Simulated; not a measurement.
# Cu2As2, r2SCAN +U: a self-consistent calculation at fixed positions

Program: an electronic-structure code (development build), plane waves with its own PAW datasets. The cell is a known structure type with other elements put in, at an estimated volume. It was generated, and needn't be a real material.

## Input

Lengths are in Å, energies in eV and positions fractional. Keys for the starting density, mixing and convergence are left out.

```yaml
crystal:
  lattice:
    - [2.68673913, 2.68673913, 0.0]
    - [-2.68673913, 2.68673913, 0.0]
    - [0.0, 0.0, 5.37347826]
  atoms:
    - { symbol: Cu, position: [0.0, 0.0, 0.0], spin: 2.0 }
    - { symbol: Cu, position: [0.5, 0.5, 0.5], spin: 2.0 }
    - { symbol: As, position: [0.5, 0.0, 0.25] }
    - { symbol: As, position: [0.0, 0.5, 0.75] }
kpoints:
  mp_grid: { grid: [5, 5, 4], shift: [0.0, 0.0, 0.0] }
magnetization:
  spin_polarized: true
scf:
  occupations: { method: fermi_dirac }
hamiltonian:
  pseudopotentials: { kind: paw }
  xc: r2scan
  hubbard:
    projectors: all-electron-ortho-atomic
    sites: [{ species: Cu, l: d, u_eff: 2.91 }]
basis:
  ecutwfc: 500
```

## Result

- Free energy: -22989.5421 eV per cell, -5747.3855 eV per atom (its zero depends on the PAW datasets)
- Energy extrapolated to zero smearing: -22989.5085 eV per cell
- Valence electrons: 68
- k-points at the start of the run: 18
- Spin: collinear, with every site's spin moment under 0.01 μB

Electrons near each atom are the smooth valence density's integral over a sphere (radii in Å: Cu 1.40, As 1.40). The spheres may overlap, only waves up to 11 Å⁻¹ are summed, and the values aren't ionic charges.

| Atom | Electrons |
|---|---|
| Cu 1 | 18.90 |
| Cu 2 | 18.90 |
| As 3 | 14.13 |
| As 4 | 14.13 |

Long-wave Fourier components of the smooth valence density, as its integral over the cell times exp(-iG·r), in electrons:

| h k l | d, Å | Re | Im |
|---|---|---|---|
| 0 1 1 | 3.102 | 29.5 | -20.4 |
| 0 1 -1 | 3.102 | 29.5 | 20.4 |
| 1 0 1 | 3.102 | 29.5 | 20.4 |
| 1 0 -1 | 3.102 | 29.5 | -20.4 |
| 0 0 2 | 2.687 | 9.07 | 0.00 |
| 1 1 0 | 2.687 | 9.04 | 0.00 |
| 1 -1 0 | 2.687 | 9.04 | 0.00 |
| 0 2 0 | 1.900 | 35.4 | 0.00 |
| 1 1 2 | 1.900 | 35.4 | 0.00 |
| 1 1 -2 | 1.900 | 35.4 | 0.00 |
| 1 -1 2 | 1.900 | 35.4 | 0.00 |
| 1 -1 -2 | 1.900 | 35.4 | 0.00 |
| 2 0 0 | 1.900 | 35.4 | 0.00 |
| 0 1 3 | 1.620 | 18.7 | 11.2 |

This state isn't known to be the ground state.
